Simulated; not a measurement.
# NaPrSe2, BLYP: a self-consistent calculation at fixed positions

Program: an electronic-structure code (development build), plane waves with its own PAW datasets. The cell is a known structure type with other elements put in, then strained and with its atoms displaced. It was generated, and needn't be a real material.

## Input

Lengths are in Å, energies in eV and positions fractional. Keys for the starting density, mixing and convergence are left out.

```yaml
crystal:
  lattice:
    - [2.168916, 3.753989, -0.007332]
    - [-2.086699, 3.706521, -0.027934]
    - [0.007756, -2.521584, 7.068907]
  atoms:
    - { symbol: Na, position: [0.974191, 0.095519, 0.018454] }
    - { symbol: Pr, position: [0.480132, 0.509992, 0.492323] }
    - { symbol: Se, position: [0.243206, 0.201478, 0.724434] }
    - { symbol: Se, position: [0.690934, 0.743016, 0.294388] }
kpoints:
  mp_grid: { grid: [5, 5, 3], shift: [0.5, 0.5, 0.0] }
magnetization:
  spin_polarized: false
scf:
  occupations: { method: fermi_dirac, width: 0.0817 }
  lower_state_search: "off"
hamiltonian:
  pseudopotentials: { kind: paw }
  xc: blyp
basis:
  ecutwfc: 420
```

## Result

- Free energy: -19409.6049 eV per cell, -4852.4012 eV per atom (its zero depends on the PAW datasets)
- Energy extrapolated to zero smearing: -19409.4266 eV per cell
- Valence electrons: 54
- k-points at the start of the run: 38
- Spin: not polarised

Electrons near each atom are the smooth valence density's integral over a sphere (radii in Å: Na 1.40, Pr 1.40, Se 1.40). The spheres may overlap, only waves up to 11 Å⁻¹ are summed, and the values aren't ionic charges.

| Atom | Electrons |
|---|---|
| Na 1 | 8.21 |
| Pr 2 | 10.51 |
| Se 3 | 15.10 |
| Se 4 | 15.23 |

Long-wave Fourier components of the smooth valence density, as its integral over the cell times exp(-iG·r), in electrons:

| h k l | d, Å | Re | Im |
|---|---|---|---|
| 0 0 1 | 7.057 | -9.06 | -1.05 |
| 1 1 -1 | 3.679 | 5.24 | 0.30 |
| 1 0 0 | 3.677 | -4.03 | -0.56 |
| 0 1 0 | 3.599 | 2.01 | -3.00 |
| 0 0 2 | 3.528 | -7.99 | 1.64 |
| 1 0 -1 | 3.515 | -8.00 | -3.44 |
| 1 1 0 | 3.507 | -9.16 | -11.6 |
| 0 1 -1 | 3.474 | -10.3 | -9.59 |
| 1 1 -2 | 3.063 | 29.7 | 7.91 |
| 1 0 1 | 3.055 | 34.4 | 4.60 |
| 0 1 1 | 2.992 | 31.0 | -2.05 |
| 1 0 -2 | 2.794 | 12.1 | 6.12 |
| 0 1 -2 | 2.788 | 7.09 | 0.33 |
| 1 1 1 | 2.785 | 4.09 | -2.70 |

This state isn't known to be the ground state.
